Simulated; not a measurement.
# Cu2Si2Dy2, PBE +U: a self-consistent calculation at fixed positions

Program: an electronic-structure code (development build), plane waves with its own PAW datasets. The cell matches entry 1542217 of the Crystallography Open Database, at 1.030 times its volume per atom.

## Input

Lengths are in Å, energies in eV and positions fractional. Keys for the starting density, mixing and convergence are left out.

```yaml
crystal:
  lattice:
    - [4.18657879, 0.0, 0.0]
    - [-2.0932894, 3.62568225, 0.0]
    - [0.0, 0.0, 7.48858377]
  atoms:
    - { symbol: Cu, position: [0.3333, 0.6667, 0.25], spin: 1.0 }
    - { symbol: Cu, position: [0.6666, 0.3333, 0.75], spin: 1.0 }
    - { symbol: Si, position: [0.3333, 0.6667, 0.75] }
    - { symbol: Si, position: [0.6666, 0.3333, 0.25] }
    - { symbol: Dy, position: [0.0, 0.0, 0.0], spin: 5.0 }
    - { symbol: Dy, position: [0.0, 0.0, 0.5], spin: 5.0 }
kpoints:
  mp_grid: { grid: [5, 5, 3], shift: [0.0, 0.0, 0.0] }
magnetization:
  spin_polarized: true
scf:
  occupations: { method: fermi_dirac }
hamiltonian:
  pseudopotentials: { kind: paw }
  xc: pbe
  hubbard:
    projectors: all-electron-ortho-atomic
    sites:
      - { species: Cu, l: d, u_eff: 6.62 }
      - { species: Dy, l: f, u_eff: 2.19 }
basis:
  ecutwfc: 420
```

## Result

- Free energy: -35734.0909 eV per cell, -5955.6818 eV per atom (its zero depends on the PAW datasets)
- Energy extrapolated to zero smearing: -35734.0339 eV per cell
- Valence electrons: 86
- k-points at the start of the run: 38 (the crystal's symmetry wasn't imposed)
- Spin: collinear
- Total spin moment of the cell: about 9.8 μB

Electrons near each atom are the smooth valence density's integral over a sphere (radii in Å: Cu 1.40, Si 1.40, Dy 1.40). The spheres may overlap, only waves up to 11 Å⁻¹ are summed, and the values aren't ionic charges. The spin moments are the program's own, from other spheres that don't overlap.

| Atom | Electrons | Spin moment, μB |
|---|---|---|
| Cu 1 | 18.82 | 0.00 |
| Cu 2 | 18.82 | 0.00 |
| Si 3 | 3.47 | -0.01 |
| Si 4 | 3.47 | -0.01 |
| Dy 5 | 17.75 | 4.88 |
| Dy 6 | 17.75 | 4.88 |

Long-wave Fourier components of the smooth valence density, as its integral over the cell times exp(-iG·r), in electrons:

| h k l | d, Å | Re | Im |
|---|---|---|---|
| 0 0 2 | 3.744 | -6.70 | 0.00 |
| 1 -1 0 | 3.626 | 10.7 | -0.01 |
| 1 0 0 | 3.626 | 10.7 | -0.01 |
| 0 1 0 | 3.626 | 10.7 | 0.00 |
| 1 -1 1 | 3.263 | 23.8 | 0.01 |
| 1 -1 -1 | 3.263 | -23.8 | -0.01 |
| 1 0 1 | 3.263 | -23.8 | -0.01 |
| 1 0 -1 | 3.263 | 23.8 | 0.01 |
| 0 1 1 | 3.263 | 23.8 | 0.00 |
| 0 1 -1 | 3.263 | -23.8 | 0.00 |
| 1 -1 2 | 2.605 | 36.6 | 0.00 |
| 1 -1 -2 | 2.605 | 36.6 | 0.00 |
| 1 0 2 | 2.605 | 36.6 | 0.00 |
| 1 0 -2 | 2.605 | 36.6 | 0.00 |

This state isn't known to be the ground state. An open f shell has many self-consistent states, and a run often ends in a higher one.
